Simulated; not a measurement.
# HoCo3Si2, PBE +U: a self-consistent calculation at fixed positions

Program: an electronic-structure code (development build), plane waves with its own PAW datasets. The cell is a known structure type with other elements put in, then strained and with its atoms displaced. It was generated, and needn't be a real material.

## Input

Lengths are in Å, energies in eV and positions fractional. Keys for the starting density, mixing and convergence are left out.

```yaml
crystal:
  lattice:
    - [5.311262, 0.030083, -0.02427]
    - [-2.629578, 4.655845, 0.065305]
    - [-0.014621, 0.036986, 3.316322]
  atoms:
    - { symbol: Ho, position: [0.013363, 0.05151, 0.057726], spin: 4.0 }
    - { symbol: Co, position: [0.491402, 0.975842, 0.49175], spin: 3.0 }
    - { symbol: Co, position: [0.484352, 0.504273, 0.501519], spin: 3.0 }
    - { symbol: Co, position: [0.983455, 0.50743, 0.502803], spin: 3.0 }
    - { symbol: Si, position: [0.342896, 0.657511, 0.98427] }
    - { symbol: Si, position: [0.652332, 0.376232, 0.040295] }
kpoints:
  mp_grid: { grid: [4, 4, 5], shift: [0.0, 0.5, 0.0] }
magnetization:
  spin_polarized: true
scf:
  occupations: { method: fermi_dirac, width: 0.0516 }
  lower_state_search: full
hamiltonian:
  pseudopotentials: { kind: paw }
  xc: pbe
  hubbard:
    projectors: all-electron-ortho-atomic
    sites:
      - { species: Co, l: d, u_eff: 4.57 }
      - { species: Ho, l: f, u_eff: 6.12 }
basis:
  ecutwfc: 420
```

## Result

- Free energy: -27962.2236 eV per cell, -4660.3706 eV per atom (its zero depends on the PAW datasets)
- Energy extrapolated to zero smearing: -27962.2162 eV per cell
- Valence electrons: 80
- k-points at the start of the run: 40
- Spin: collinear
- Total spin moment of the cell: about 3.4 μB

Electrons near each atom are the smooth valence density's integral over a sphere (radii in Å: Ho 1.40, Co 1.39, Si 1.40). The spheres may overlap, only waves up to 11 Å⁻¹ are summed, and the values aren't ionic charges. The spin moments are the program's own, from other spheres that don't overlap.

| Atom | Electrons | Spin moment, μB |
|---|---|---|
| Ho 1 | 18.84 | 4.06 |
| Co 2 | 17.00 | -1.54 |
| Co 3 | 17.68 | -0.73 |
| Co 4 | 17.11 | 1.48 |
| Si 5 | 4.32 | 0.02 |
| Si 6 | 4.18 | 0.00 |

Long-wave Fourier components of the smooth valence density, as its integral over the cell times exp(-iG·r), in electrons:

| h k l | d, Å | Re | Im |
|---|---|---|---|
| 0 1 0 | 4.670 | -2.06 | -1.73 |
| 1 0 0 | 4.639 | -0.76 | -2.19 |
| 1 -1 0 | 4.594 | 0.46 | 4.94 |
| 0 0 1 | 3.316 | -23.7 | -5.65 |
| 0 1 1 | 2.733 | 20.7 | -11.3 |
| 1 -1 -1 | 2.713 | 21.7 | 5.64 |
| 1 0 1 | 2.702 | 22.5 | -4.03 |
| 1 1 0 | 2.699 | 1.15 | -7.34 |
| 1 0 -1 | 2.693 | 22.7 | 3.13 |
| 0 1 -1 | 2.675 | 23.5 | -1.26 |
| 1 -2 0 | 2.672 | -0.07 | 10.3 |
| 1 -1 1 | 2.665 | 23.1 | -1.86 |
| 2 -1 0 | 2.655 | 2.05 | -4.08 |
| 0 2 0 | 2.335 | 40.4 | -4.80 |

This state isn't known to be the ground state. An open f shell has many self-consistent states, and a run often ends in a higher one.
